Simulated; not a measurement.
# Cs2Cr2Br6, PBE: a self-consistent calculation at fixed positions

Program: an electronic-structure code (development build), plane waves with its own PAW datasets. The cell is a known structure type with other elements put in, then strained and with its atoms displaced. It was generated, and needn't be a real material.

## Input

Lengths are in Å, energies in eV and positions fractional. Keys for the starting density, mixing and convergence are left out.

```yaml
crystal:
  lattice:
    - [3.803213, 6.663213, 0.084279]
    - [-3.769859, 6.643957, -0.130274]
    - [0.184038, -0.022779, 6.474299]
  atoms:
    - { symbol: Cs, position: [0.358609, 0.332462, 0.711332] }
    - { symbol: Cs, position: [0.725551, 0.663003, 0.279372] }
    - { symbol: Cr, position: [0.967227, 0.977909, 0.008206] }
    - { symbol: Cr, position: [0.9926, 0.009682, 0.512084] }
    - { symbol: Br, position: [0.169082, 0.682988, 0.258663] }
    - { symbol: Br, position: [0.289961, 0.840931, 0.7909] }
    - { symbol: Br, position: [0.131739, 0.175612, 0.242663] }
    - { symbol: Br, position: [0.846173, 0.337038, 0.793867] }
    - { symbol: Br, position: [0.687477, 0.152536, 0.232611] }
    - { symbol: Br, position: [0.844443, 0.878296, 0.80294] }
kpoints:
  mp_grid: { grid: [3, 3, 3], shift: [0.5, 0.5, 0.0] }
magnetization:
  spin_polarized: false
scf:
  occupations: { method: fermi_dirac }
  lower_state_search: "off"
hamiltonian:
  pseudopotentials: { kind: paw }
  xc: pbe
basis:
  ecutwfc: 420
```

## Result

- Free energy: -34802.0803 eV per cell, -3480.2080 eV per atom (its zero depends on the PAW datasets)
- Energy extrapolated to zero smearing: -34801.8456 eV per cell
- Valence electrons: 88
- k-points at the start of the run: 14
- Spin: not polarised

Electrons near each atom are the smooth valence density's integral over a sphere (radii in Å: Cs 1.40, Cr 1.40, Br 1.40). The spheres may overlap, only waves up to 11 Å⁻¹ are summed, and the values aren't ionic charges.

| Atom | Electrons |
|---|---|
| Cs 1 | 6.68 |
| Cs 2 | 6.69 |
| Cr 3 | 13.89 |
| Cr 4 | 12.93 |
| Br 5 | 6.10 |
| Br 6 | 6.11 |
| Br 7 | 6.09 |
| Br 8 | 6.06 |
| Br 9 | 6.19 |
| Br 10 | 6.55 |

Long-wave Fourier components of the smooth valence density, as its integral over the cell times exp(-iG·r), in electrons:

| h k l | d, Å | Re | Im |
|---|---|---|---|
| 1 1 0 | 6.653 | 26.9 | 6.24 |
| 1 0 0 | 6.591 | 29.4 | 4.56 |
| 0 1 0 | 6.561 | 26.1 | 0.12 |
| 0 0 1 | 6.466 | 2.69 | -0.51 |
| 0 1 -1 | 4.732 | 0.47 | 1.90 |
| 1 0 1 | 4.726 | 4.95 | 1.63 |
| 1 1 -1 | 4.654 | 3.21 | -0.22 |
| 1 1 1 | 4.620 | 0.31 | 6.08 |
| 1 0 -1 | 4.513 | -1.02 | 5.51 |
| 0 1 1 | 4.489 | 4.84 | 3.50 |
| 2 1 0 | 3.835 | 20.1 | -0.63 |
| 1 2 0 | 3.817 | 21.2 | 6.54 |
| 1 -1 0 | 3.782 | 21.4 | 0.87 |
| 1 -1 1 | 3.348 | -1.33 | 0.75 |

This state isn't known to be the ground state.
